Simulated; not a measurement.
# Y4Ge4Ti4, a composed functional: a self-consistent calculation at fixed positions

Program: an electronic-structure code (development build), plane waves with its own PAW datasets. The cell is a slab in vacuum. It was generated, and needn't be a real material.

## Input

Lengths are in Å, energies in eV and positions fractional. Keys for the starting density, mixing and convergence are left out.

```yaml
crystal:
  lattice:
    - [7.586072, 0.0, 0.0]
    - [0.006197, -5.65719, 0.0]
    - [0.0, 0.0, 15.019177]
  atoms:
    - { symbol: "Y", position: [0.669723, 0.60651, 0.142128] }
    - { symbol: "Y", position: [0.653886, 0.101821, 0.327248] }
    - { symbol: "Y", position: [0.341584, 0.076848, 0.144408] }
    - { symbol: "Y", position: [0.360552, 0.611699, 0.338611] }
    - { symbol: Ge, position: [0.251397, 0.60981, 0.145555] }
    - { symbol: Ge, position: [0.26309, 0.136262, 0.322442] }
    - { symbol: Ge, position: [0.749196, 0.147477, 0.132965] }
    - { symbol: Ge, position: [0.772844, 0.585324, 0.338255] }
    - { symbol: Ti, position: [0.979163, 0.376682, 0.044499] }
    - { symbol: Ti, position: [0.003225, 0.896691, 0.225974] }
    - { symbol: Ti, position: [0.986102, 0.882754, 0.042232] }
    - { symbol: Ti, position: [0.980096, 0.385301, 0.244762] }
kpoints:
  mp_grid: { grid: [3, 3, 1], shift: [0.0, 0.0, 0.0] }
magnetization:
  spin_polarized: false
scf:
  occupations: { method: gaussian, width: 0.0545 }
  lower_state_search: "off"
hamiltonian:
  pseudopotentials: { kind: paw }
  xc: { exchange: { rpbe: 0.65, b88: 0.35 }, correlation: pbesol }
basis:
  ecutwfc: 420
```

## Result

- Free energy: -42726.0046 eV per cell, -3560.5004 eV per atom (its zero depends on the PAW datasets)
- Energy extrapolated to zero smearing: -42725.9890 eV per cell
- Valence electrons: 148
- k-points at the start of the run: 5
- Spin: not polarised

Electrons near each atom are the smooth valence density's integral over a sphere (radii in Å: Y 1.40, Ge 1.40, Ti 1.40). The spheres may overlap, only waves up to 11 Å⁻¹ are summed, and the values aren't ionic charges.

| Atom | Electrons |
|---|---|
| Y 1 | 8.98 |
| Y 2 | 8.87 |
| Y 3 | 8.95 |
| Y 4 | 8.84 |
| Ge 5 | 13.06 |
| Ge 6 | 13.06 |
| Ge 7 | 13.22 |
| Ge 8 | 13.06 |
| Ti 9 | 10.76 |
| Ti 10 | 10.83 |
| Ti 11 | 10.75 |
| Ti 12 | 10.92 |

Long-wave Fourier components of the smooth valence density, as the integral over the cell of the density times exp(-iG·r), in electrons:

| h k l | d, Å | Re | Im |
|---|---|---|---|
| 0 0 1 | 15.019 | 31.7 | -110 |
| 1 0 0 | 7.586 | 22.9 | 4.31 |
| 0 0 2 | 7.510 | -35.4 | -21.2 |
| 1 0 1 | 6.771 | 22.6 | -8.06 |
| 1 0 -1 | 6.771 | 20.0 | 12.9 |
| 0 1 0 | 5.657 | -2.75 | -4.29 |
| 1 0 2 | 5.337 | 5.27 | -9.65 |
| 1 0 -2 | 5.337 | 3.76 | 17.5 |
| 0 1 1 | 5.294 | -0.72 | 2.03 |
| 0 1 -1 | 5.294 | 6.87 | -2.42 |
| 0 0 3 | 5.006 | 12.3 | -12.8 |
| 1 1 0 | 4.537 | 1.65 | -4.68 |
| 1 -1 0 | 4.533 | -5.19 | -4.60 |
| 0 1 2 | 4.519 | 1.45 | -1.13 |

This state isn't known to be the ground state.
